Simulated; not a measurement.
# SbCr3O, r2SCAN +U: a self-consistent calculation at fixed positions

Program: an electronic-structure code (development build), plane waves with its own PAW datasets. The cell is a known structure type with other elements put in, then strained and with its atoms displaced. It was generated, and needn't be a real material.

## Input

Lengths are in Å, energies in eV and positions fractional. Keys for the starting density, mixing and convergence are left out.

```yaml
crystal:
  lattice:
    - [4.426038, -0.008517, 0.016784]
    - [-0.008517, 4.419665, 0.035356]
    - [0.016784, 0.035356, 4.346342]
  atoms:
    - { symbol: Sb, position: [0.502022, 0.503106, 0.491457] }
    - { symbol: Cr, position: [0.508421, 0.018225, 0.966131] }
    - { symbol: Cr, position: [0.0141, 0.506401, 0.039048] }
    - { symbol: Cr, position: [0.003499, 0.97776, 0.467675] }
    - { symbol: O, position: [0.981431, 0.96603, 0.028893] }
kpoints:
  mp_grid: { grid: [4, 4, 4], shift: [0.0, 0.0, 0.5] }
magnetization:
  spin_polarized: true
scf:
  occupations: { method: fermi_dirac }
hamiltonian:
  pseudopotentials: { kind: paw }
  xc: r2scan
  hubbard:
    projectors: all-electron-ortho-atomic
    sites: [{ species: Cr, l: d, u_eff: 3.46 }]
basis:
  ecutwfc: 500
```

## Result

- Free energy: -17212.1476 eV per cell, -3442.4295 eV per atom (its zero depends on the PAW datasets)
- Energy extrapolated to zero smearing: -17212.1189 eV per cell
- Valence electrons: 63
- k-points at the start of the run: 32
- Spin: collinear
- Total spin moment of the cell: about 13.0 μB

Electrons near each atom are the smooth valence density's integral over a sphere (radii in Å: Sb 1.40, Cr 1.40, O 0.95). The spheres may overlap, only waves up to 11 Å⁻¹ are summed, and the values aren't ionic charges. The spin moments are the program's own, from other spheres that don't overlap.

| Atom | Electrons | Spin moment, μB |
|---|---|---|
| Sb 1 | 13.20 | -0.28 |
| Cr 2 | 13.06 | 3.53 |
| Cr 3 | 13.13 | 3.39 |
| Cr 4 | 13.24 | 3.17 |
| O 5 | 5.76 | -0.12 |

Long-wave Fourier components of the smooth valence density, as its integral over the cell times exp(-iG·r), in electrons:

| h k l | d, Å | Re | Im |
|---|---|---|---|
| 1 0 0 | 4.426 | 5.02 | 0.10 |
| 0 1 0 | 4.419 | 4.82 | 2.08 |
| 0 0 1 | 4.346 | 4.73 | -4.21 |
| 1 -1 0 | 3.133 | 3.92 | -2.08 |
| 0 1 1 | 3.124 | 5.03 | 0.89 |
| 1 1 0 | 3.121 | 3.93 | 5.22 |
| 1 0 1 | 3.113 | 3.80 | -6.41 |
| 1 0 -1 | 3.089 | 4.29 | 6.96 |
| 0 1 -1 | 3.074 | 3.37 | -3.35 |
| 1 1 1 | 2.555 | -28.0 | 0.48 |
| 1 -1 -1 | 2.549 | -28.1 | 3.33 |
| 1 -1 1 | 2.534 | -28.2 | -1.76 |
| 1 1 -1 | 2.515 | -28.4 | 5.46 |
| 2 0 0 | 2.213 | 32.2 | -1.81 |

A later search on this cell and these settings reached a lower state, so the state above isn't the ground state.
